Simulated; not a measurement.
# Li3Sb, HSE06 with spin-orbit coupling: a self-consistent calculation at fixed positions

Program: an electronic-structure code (development build), plane waves with its own PAW datasets. The cell is strained, with displaced atoms. It was generated, and needn't be a real material.

## Input

Lengths are in Å, energies in eV and positions fractional. Keys for the starting density, mixing and convergence are left out.

```yaml
crystal:
  lattice:
    - [0.09097, 3.239762, 3.241209]
    - [3.384835, 0.057884, 3.274295]
    - [3.385386, 3.273399, 0.057333]
  atoms:
    - { symbol: Li, position: [0.490151, 0.499477, 0.516388] }
    - { symbol: Li, position: [0.221214, 0.255106, 0.26726] }
    - { symbol: Li, position: [0.74835, 0.70886, 0.785907] }
    - { symbol: Sb, position: [0.001766, 0.007891, 0.007165] }
kpoints:
  mp_grid: { grid: [3, 3, 3], shift: [0, 0, 0] }
magnetization:
  noncollinear: true
  spin_orbit: true
scf:
  occupations: { method: fermi_dirac }
hamiltonian:
  pseudopotentials: { kind: paw_fr }
  xc: hse06
basis:
  ecutwfc: 420
```

## Result

The hybrid ran on the mesh above. Its free energy and density were then corrected to a 5×5×5 mesh, by adding the change that a PBE run showed between the two meshes.

- Free energy: -7103.7195 eV per cell, -1775.9299 eV per atom (its zero depends on the PAW datasets)
- Valence electrons: 24
- k-points at the start of the run: 14
- Spin: spinor wavefunctions, with every site's spin moment under 0.01 μB

Electrons near each atom are the smooth valence density's integral over a sphere (radii in Å: Li 1.40, Sb 1.40). The spheres may overlap, only waves up to 11 Å⁻¹ are summed, and the values aren't ionic charges.

| Atom | Electrons |
|---|---|
| Li 1 | 2.51 |
| Li 2 | 2.76 |
| Li 3 | 2.78 |
| Sb 4 | 13.24 |

Long-wave Fourier components of the smooth valence density, as its integral over the cell times exp(-iG·r), in electrons:

| h k l | d, Å | Re | Im |
|---|---|---|---|
| 1 1 1 | 3.848 | 8.64 | -1.06 |
| 0 0 1 | 3.759 | 8.79 | -0.30 |
| 0 1 0 | 3.758 | 7.93 | -0.61 |
| 1 0 0 | 3.710 | 8.80 | -0.21 |
| 0 1 1 | 3.338 | 7.68 | -0.90 |
| 1 1 0 | 3.228 | 7.54 | -1.26 |
| 1 0 1 | 3.227 | 7.51 | -0.33 |
| 1 2 1 | 2.353 | 11.6 | -0.63 |
| 1 1 2 | 2.353 | 11.7 | -1.67 |
| 2 1 1 | 2.290 | 11.4 | -0.31 |
| 1 0 -1 | 2.289 | 11.4 | 1.32 |
| 1 -1 0 | 2.288 | 11.4 | 0.30 |
| 0 1 -1 | 2.274 | 11.2 | 1.00 |
| 1 2 2 | 2.033 | 4.00 | -0.96 |

This state isn't known to be the ground state.
